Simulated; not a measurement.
# Si4Mo19B8, r2SCAN: a self-consistent calculation at fixed positions

Program: an electronic-structure code (development build), plane waves with its own PAW datasets. The cell is a crystal's, with a point defect. It was generated, and needn't be a real material.

## Input

Lengths are in Å, energies in eV and positions fractional. Keys for the starting density, mixing and convergence are left out.

```yaml
crystal:
  lattice:
    - [-2.983568, 2.961712, 5.501406]
    - [5.901683, -0.125364, 0.032654]
    - [2.73284, 9.020872, -5.712049]
  atoms:
    - { symbol: Si, position: [0.378055, 0.249738, 0.878331] }
    - { symbol: Si, position: [0.880707, 0.2487, 0.377798] }
    - { symbol: Si, position: [0.117107, 0.744754, 0.619811] }
    - { symbol: Si, position: [0.611214, 0.743873, 0.119758] }
    - { symbol: Mo, position: [0.040975, 0.300762, 0.756223] }
    - { symbol: Mo, position: [0.554539, 0.326268, 0.264374] }
    - { symbol: Mo, position: [0.30054, 0.496416, 0.011458] }
    - { symbol: Mo, position: [0.803654, 0.498391, 0.508287] }
    - { symbol: Mo, position: [0.372827, 0.98537, 0.091392] }
    - { symbol: Mo, position: [0.891958, 0.003169, 0.590405] }
    - { symbol: Mo, position: [0.130446, 0.789339, 0.849053] }
    - { symbol: Mo, position: [0.628288, 0.810046, 0.342388] }
    - { symbol: Mo, position: [0.202206, 0.523779, 0.489616] }
    - { symbol: Mo, position: [0.708472, 0.512211, 0.997896] }
    - { symbol: Mo, position: [0.456611, 0.69237, 0.748664] }
    - { symbol: Mo, position: [0.963533, 0.698094, 0.242232] }
    - { symbol: Mo, position: [0.363669, 0.199162, 0.65078] }
    - { symbol: Mo, position: [0.868096, 0.187736, 0.14911] }
    - { symbol: Mo, position: [0.112349, 0.003946, 0.398031] }
    - { symbol: Mo, position: [0.628903, 0.034304, 0.900084] }
    - { symbol: Mo, position: [0.503834, 0.989204, 0.509986] }
    - { symbol: Mo, position: [0.249048, 0.505453, 0.252506] }
    - { symbol: Mo, position: [0.749532, 0.486076, 0.754377] }
    - { symbol: B, position: [0.438844, 0.385554, 0.434036] }
    - { symbol: B, position: [0.944926, 0.373213, 0.948605] }
    - { symbol: B, position: [0.200926, 0.145978, 0.1851] }
    - { symbol: B, position: [0.699081, 0.141049, 0.690366] }
    - { symbol: B, position: [0.06181, 0.609926, 0.063002] }
    - { symbol: B, position: [0.556243, 0.617068, 0.554155] }
    - { symbol: B, position: [0.301647, 0.869338, 0.312715] }
    - { symbol: B, position: [0.813842, 0.877985, 0.815116] }
kpoints:
  mp_grid: { grid: [3, 4, 2], shift: [0.0, 0.5, 0.0] }
magnetization:
  spin_polarized: false
scf:
  occupations: { method: fermi_dirac }
  lower_state_search: "off"
hamiltonian:
  pseudopotentials: { kind: paw }
  xc: r2scan
basis:
  ecutwfc: 500
```

## Result

- Free energy: -98201.8676 eV per cell, -3167.8022 eV per atom (its zero depends on the PAW datasets)
- Energy extrapolated to zero smearing: -98201.6015 eV per cell
- Valence electrons: 306
- k-points at the start of the run: 12
- Spin: not polarised

Electrons near each atom are the smooth valence density's integral over a sphere (radii in Å: Si 1.40, Mo 1.40, B 1.15). The spheres may overlap, only waves up to 11 Å⁻¹ are summed, and the values aren't ionic charges.

| Atom | Electrons |
|---|---|
| Si 1 | 4.16 |
| Si 2 | 4.28 |
| Si 3 | 4.32 |
| Si 4 | 4.30 |
| Mo 5 | 12.95 |
| Mo 6 | 12.91 |
| Mo 7 | 13.04 |
| Mo 8 | 13.03 |
| Mo 9 | 12.81 |
| Mo 10 | 12.94 |
| Mo 11 | 12.84 |
| Mo 12 | 12.96 |
| Mo 13 | 13.09 |
| Mo 14 | 12.90 |
| Mo 15 | 12.87 |
| Mo 16 | 12.95 |
| Mo 17 | 12.89 |
| Mo 18 | 12.86 |
| Mo 19 | 13.00 |
| Mo 20 | 12.94 |
| Mo 21 | 13.07 |
| Mo 22 | 13.23 |
| Mo 23 | 13.14 |
| B 24 | 3.13 |
| B 25 | 3.13 |
| B 26 | 3.02 |
| B 27 | 3.22 |
| B 28 | 3.16 |
| B 29 | 3.13 |
| B 30 | 3.18 |
| B 31 | 2.96 |

Long-wave Fourier components of the smooth valence density, as its integral over the cell times exp(-iG·r), in electrons:

| h k l | d, Å | Re | Im |
|---|---|---|---|
| 0 0 1 | 10.698 | -12.4 | -0.88 |
| 1 0 0 | 6.213 | -8.70 | -0.04 |
| 1 0 -1 | 5.568 | 0.64 | 1.30 |
| 0 0 2 | 5.349 | -9.43 | 0.83 |
| 0 1 0 | 5.233 | -13.9 | 0.78 |
| 1 -1 0 | 5.201 | -14.0 | 1.69 |
| 1 0 1 | 5.197 | -13.3 | -0.28 |
| 1 -1 -1 | 5.191 | -10.8 | 2.43 |
| 0 1 1 | 5.061 | -6.98 | -0.04 |
| 0 1 -1 | 4.408 | -14.8 | -2.16 |
| 1 -1 1 | 4.291 | -15.8 | -3.78 |
| 1 -1 -2 | 4.274 | -11.8 | 0.77 |
| 1 0 -2 | 4.222 | -7.50 | 0.19 |
| 0 1 2 | 4.115 | -15.5 | -0.21 |

This state isn't known to be the ground state.
